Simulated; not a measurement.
# Pd2Y, a composed functional: a self-consistent calculation at fixed positions

Program: an electronic-structure code (development build), plane waves with its own PAW datasets. The cell is strained, with displaced atoms. It was generated, and needn't be a real material.

## Input

Lengths are in Å, energies in eV and positions fractional. Keys for the starting density, mixing and convergence are left out.

```yaml
crystal:
  lattice:
    - [-0.043279, 4.168905, -0.064363]
    - [4.119254, -0.043279, -0.088304]
    - [2.145291, 2.141024, -4.975862]
  atoms:
    - { symbol: Pd, position: [0.768087, 0.279914, 0.49009] }
    - { symbol: Pd, position: [0.223569, 0.746933, 0.536299] }
    - { symbol: "Y", position: [0.004519, 0.973529, 0.000465] }
kpoints:
  mp_grid: { grid: [3, 3, 3], shift: [0, 0, 0] }
magnetization:
  spin_polarized: false
scf:
  occupations: { method: fermi_dirac }
hamiltonian:
  pseudopotentials: { kind: paw }
  xc:
    exchange: pbe
    correlation: pbe
    exx: { coeff: 0.482, omega: 0.176 }
basis:
  ecutwfc: 420
```

## Result

The hybrid ran on the mesh above. Its free energy and density were then corrected to a 5×5×4 mesh, by adding the change that a PBE run showed between the two meshes.

- Free energy: -17809.8691 eV per cell, -5936.6230 eV per atom (its zero depends on the PAW datasets)
- Valence electrons: 47
- k-points at the start of the run: 14
- Spin: not polarised

Electrons near each atom are the smooth valence density's integral over a sphere (radii in Å: Pd 1.40, Y 1.40). The spheres may overlap, only waves up to 11 Å⁻¹ are summed, and the values aren't ionic charges.

| Atom | Electrons |
|---|---|
| Pd 1 | 17.20 |
| Pd 2 | 17.20 |
| Y 3 | 8.51 |

Long-wave Fourier components of the smooth valence density, as its integral over the cell times exp(-iG·r), in electrons:

| h k l | d, Å | Re | Im |
|---|---|---|---|
| 0 0 1 | 4.894 | -22.5 | 2.51 |
| 1 0 1 | 3.879 | 6.67 | -0.21 |
| 0 1 1 | 3.855 | 5.20 | 1.24 |
| 1 0 0 | 3.790 | 10.2 | -0.08 |
| 0 1 0 | 3.736 | 3.32 | 1.27 |
| 1 -1 0 | 2.961 | -18.0 | -3.58 |
| 1 1 1 | 2.897 | -17.4 | 3.88 |
| 0 1 2 | 2.613 | 8.00 | -0.28 |
| 1 0 2 | 2.610 | 1.19 | 0.30 |
| 1 1 2 | 2.553 | 23.9 | -3.94 |
| 1 -1 -1 | 2.543 | 23.6 | 3.01 |
| 1 0 -1 | 2.530 | -1.50 | -0.73 |
| 1 -1 1 | 2.523 | 24.0 | -0.29 |
| 0 1 -1 | 2.504 | 8.89 | 0.66 |

This state isn't known to be the ground state.
